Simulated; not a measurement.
# OTlCa3, HSE06 with spin-orbit coupling: a self-consistent calculation at fixed positions

Program: an electronic-structure code (development build), plane waves with its own PAW datasets. The cell is a known structure type with other elements put in, then strained and with its atoms displaced. It was generated, and needn't be a real material.

## Input

Lengths are in Å, energies in eV and positions fractional. Keys for the starting density, mixing and convergence are left out.

```yaml
crystal:
  lattice:
    - [4.77306, 0.012281, -0.189822]
    - [0.012281, 4.86725, -0.00473]
    - [-0.189822, -0.00473, 4.91657]
  atoms:
    - { symbol: O, position: [0.496773, 0.519363, 0.491712] }
    - { symbol: Tl, position: [0.974844, 0.970071, 0.001849] }
    - { symbol: Ca, position: [0.986134, 0.520945, 0.491421] }
    - { symbol: Ca, position: [0.518228, 0.994877, 0.471303] }
    - { symbol: Ca, position: [0.504704, 0.503671, 0.019526] }
kpoints:
  mp_grid: { grid: [2, 2, 2], shift: [0, 0, 0] }
magnetization:
  noncollinear: true
  spin_orbit: true
scf:
  occupations: { method: fermi_dirac }
hamiltonian:
  pseudopotentials: { kind: paw_fr }
  xc: hse06
basis:
  ecutwfc: 420
```

## Result

The hybrid ran on the mesh above. Its free energy and density were then corrected to a 4×4×4 mesh, by adding the change that a PBE run showed between the two meshes.

- Free energy: -17480.9292 eV per cell, -3496.1858 eV per atom (its zero depends on the PAW datasets)
- Valence electrons: 49
- k-points at the start of the run: 8
- Spin: spinor wavefunctions, with every site's spin moment under 0.01 μB

Electrons near each atom are the smooth valence density's integral over a sphere (radii in Å: O 0.95, Tl 1.40, Ca 1.40). The spheres may overlap, only waves up to 11 Å⁻¹ are summed, and the values aren't ionic charges.

| Atom | Electrons |
|---|---|
| O 1 | 5.69 |
| Tl 2 | 11.47 |
| Ca 3 | 8.50 |
| Ca 4 | 8.49 |
| Ca 5 | 8.48 |

Long-wave Fourier components of the smooth valence density, as its integral over the cell times exp(-iG·r), in electrons:

| h k l | d, Å | Re | Im |
|---|---|---|---|
| 0 0 1 | 4.905 | -2.82 | -3.13 |
| 0 1 0 | 4.867 | -2.97 | 4.01 |
| 1 0 0 | 4.762 | -2.97 | 3.23 |
| 1 0 -1 | 3.559 | 6.53 | -1.42 |
| 0 1 -1 | 3.458 | 6.47 | -0.14 |
| 0 1 1 | 3.452 | 6.76 | 0.18 |
| 1 1 0 | 3.412 | 6.18 | 2.63 |
| 1 -1 0 | 3.395 | 6.79 | -0.01 |
| 1 0 1 | 3.291 | 6.46 | 1.93 |
| 1 1 -1 | 2.880 | 17.6 | 1.46 |
| 1 -1 -1 | 2.866 | 17.7 | -0.74 |
| 1 1 1 | 2.729 | 16.8 | 1.89 |
| 1 -1 1 | 2.723 | 17.0 | -0.21 |
| 0 0 2 | 2.453 | 22.6 | 1.32 |

This state isn't known to be the ground state.
